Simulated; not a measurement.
# Cr2Ho2S4O2, a composed functional: a self-consistent calculation at fixed positions

Program: an electronic-structure code (development build), plane waves with its own PAW datasets. The cell is disordered. It was generated, and needn't be a real material.

## Input

Lengths are in Å, energies in eV and positions fractional. Keys for the starting density, mixing and convergence are left out.

```yaml
crystal:
  lattice:
    - [6.111557, -0.530426, -0.616812]
    - [0.898206, 5.023365, 0.284276]
    - [-0.237042, 0.721498, 5.664073]
  atoms:
    - { symbol: Cr, position: [0.224218, 0.597459, 0.253225] }
    - { symbol: Cr, position: [0.407187, 0.198566, 0.765026] }
    - { symbol: Ho, position: [0.949499, 0.868908, 0.776176] }
    - { symbol: Ho, position: [0.718724, 0.455826, 0.4283] }
    - { symbol: S, position: [0.911096, 0.293545, 0.043859] }
    - { symbol: S, position: [0.683161, 0.967385, 0.127638] }
    - { symbol: O, position: [0.235584, 0.047953, 0.079621] }
    - { symbol: O, position: [0.645702, 0.578157, 0.907858] }
    - { symbol: S, position: [0.153576, 0.125868, 0.397592] }
    - { symbol: S, position: [0.366846, 0.703158, 0.656433] }
kpoints:
  mp_grid: { grid: [3, 4, 3], shift: [0.0, 0.0, 0.0] }
magnetization:
  spin_polarized: false
scf:
  occupations: { method: fermi_dirac }
  lower_state_search: "off"
hamiltonian:
  pseudopotentials: { kind: paw }
  xc: { exchange: pbe, correlation: vwn5 }
basis:
  ecutwfc: 420
```

## Result

- Free energy: -34419.5171 eV per cell, -3441.9517 eV per atom (its zero depends on the PAW datasets)
- Energy extrapolated to zero smearing: -34418.7493 eV per cell
- Valence electrons: 106
- k-points at the start of the run: 19
- Spin: not polarised

Electrons near each atom are the smooth valence density's integral over a sphere (radii in Å: Cr 1.40, Ho 1.40, S 1.32, O 0.95). The spheres may overlap, only waves up to 11 Å⁻¹ are summed, and the values aren't ionic charges.

| Atom | Electrons |
|---|---|
| Cr 1 | 13.03 |
| Cr 2 | 13.04 |
| Ho 3 | 19.00 |
| Ho 4 | 18.98 |
| S 5 | 5.45 |
| S 6 | 5.37 |
| O 7 | 5.56 |
| O 8 | 5.55 |
| S 9 | 5.50 |
| S 10 | 5.42 |

Long-wave Fourier components of the smooth valence density, as its integral over the cell times exp(-iG·r), in electrons:

| h k l | d, Å | Re | Im |
|---|---|---|---|
| 1 0 0 | 6.056 | 4.16 | 2.84 |
| 0 0 1 | 5.549 | -1.44 | 6.62 |
| 0 1 0 | 5.003 | -5.37 | 2.29 |
| 1 0 -1 | 4.485 | 8.12 | -6.50 |
| 0 1 1 | 4.119 | 13.0 | 23.2 |
| 1 1 0 | 4.090 | 11.5 | 1.14 |
| 1 0 1 | 3.785 | -0.19 | -5.73 |
| 1 -1 0 | 3.659 | 12.1 | -23.8 |
| 1 -1 -1 | 3.458 | -12.4 | -13.9 |
| 0 1 -1 | 3.411 | 18.6 | -16.2 |
| 1 1 1 | 3.356 | -23.0 | 4.06 |
| 1 1 -1 | 3.232 | 7.34 | 12.5 |
| 2 0 0 | 3.028 | -14.1 | 3.86 |
| 2 0 -1 | 2.869 | 32.4 | -26.7 |

This state isn't known to be the ground state.
